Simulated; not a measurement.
# Cd2Si2Al, r2SCAN0: a self-consistent calculation at fixed positions

Program: an electronic-structure code (development build), plane waves with its own PAW datasets. The cell is a known structure type with other elements put in, at an estimated volume. It was generated, and needn't be a real material.

## Input

Lengths are in Å, energies in eV and positions fractional. Keys for the starting density, mixing and convergence are left out.

```yaml
crystal:
  lattice:
    - [0.0, 0.0, 4.032168]
    - [4.240781, -2.853054, 2.016084]
    - [4.240781, 2.853054, -2.016084]
  atoms:
    - { symbol: Cd, position: [0.5, 0.71113, 0.71113] }
    - { symbol: Cd, position: [0.5, 0.28887, 0.28887] }
    - { symbol: Si, position: [0.7893, 0.7107, 0.2893] }
    - { symbol: Si, position: [0.2107, 0.2893, 0.7107] }
    - { symbol: Al, position: [0.0, 0.0, 0.0] }
kpoints:
  mp_grid: { grid: [3, 2, 2], shift: [0, 0, 0] }
magnetization:
  spin_polarized: false
scf:
  occupations: { method: fermi_dirac }
hamiltonian:
  pseudopotentials: { kind: paw }
  xc: r2scan0
basis:
  ecutwfc: 500
```

## Result

The hybrid ran on the mesh above. Its free energy and density were then corrected to a 6×4×4 mesh, by adding the change that an r2SCAN run showed between the two meshes.

- Free energy: -18351.9420 eV per cell, -3670.3884 eV per atom (its zero depends on the PAW datasets)
- Valence electrons: 51
- k-points at the start of the run: 6
- Spin: not polarised

Electrons near each atom are the smooth valence density's integral over a sphere (radii in Å: Cd 1.40, Si 1.40, Al 1.40). The spheres may overlap, only waves up to 11 Å⁻¹ are summed, and the values aren't ionic charges.

| Atom | Electrons |
|---|---|
| Cd 1 | 18.71 |
| Cd 2 | 18.71 |
| Si 3 | 3.29 |
| Si 4 | 3.29 |
| Al 5 | 2.02 |

Long-wave Fourier components of the smooth valence density, as its integral over the cell times exp(-iG·r), in electrons:

| h k l | d, Å | Re | Im |
|---|---|---|---|
| 0 0 1 | 4.734 | -7.74 | 0.00 |
| 0 1 0 | 4.734 | -7.74 | 0.00 |
| 0 1 1 | 4.241 | -22.9 | 0.00 |
| 1 0 -1 | 3.642 | 4.88 | 0.00 |
| 1 1 0 | 3.642 | 4.88 | 0.00 |
| 1 0 0 | 3.293 | -27.3 | 0.00 |
| 1 1 -1 | 3.293 | -27.2 | 0.00 |
| 0 1 -1 | 2.853 | 24.7 | 0.00 |
| 1 -1 -1 | 2.601 | 21.8 | 0.00 |
| 1 0 -2 | 2.601 | 21.8 | 0.00 |
| 1 1 1 | 2.601 | 21.8 | 0.00 |
| 1 2 0 | 2.601 | 21.8 | 0.00 |
| 0 1 2 | 2.533 | 15.8 | 0.00 |
| 0 2 1 | 2.533 | 15.8 | 0.00 |

This state isn't known to be the ground state.
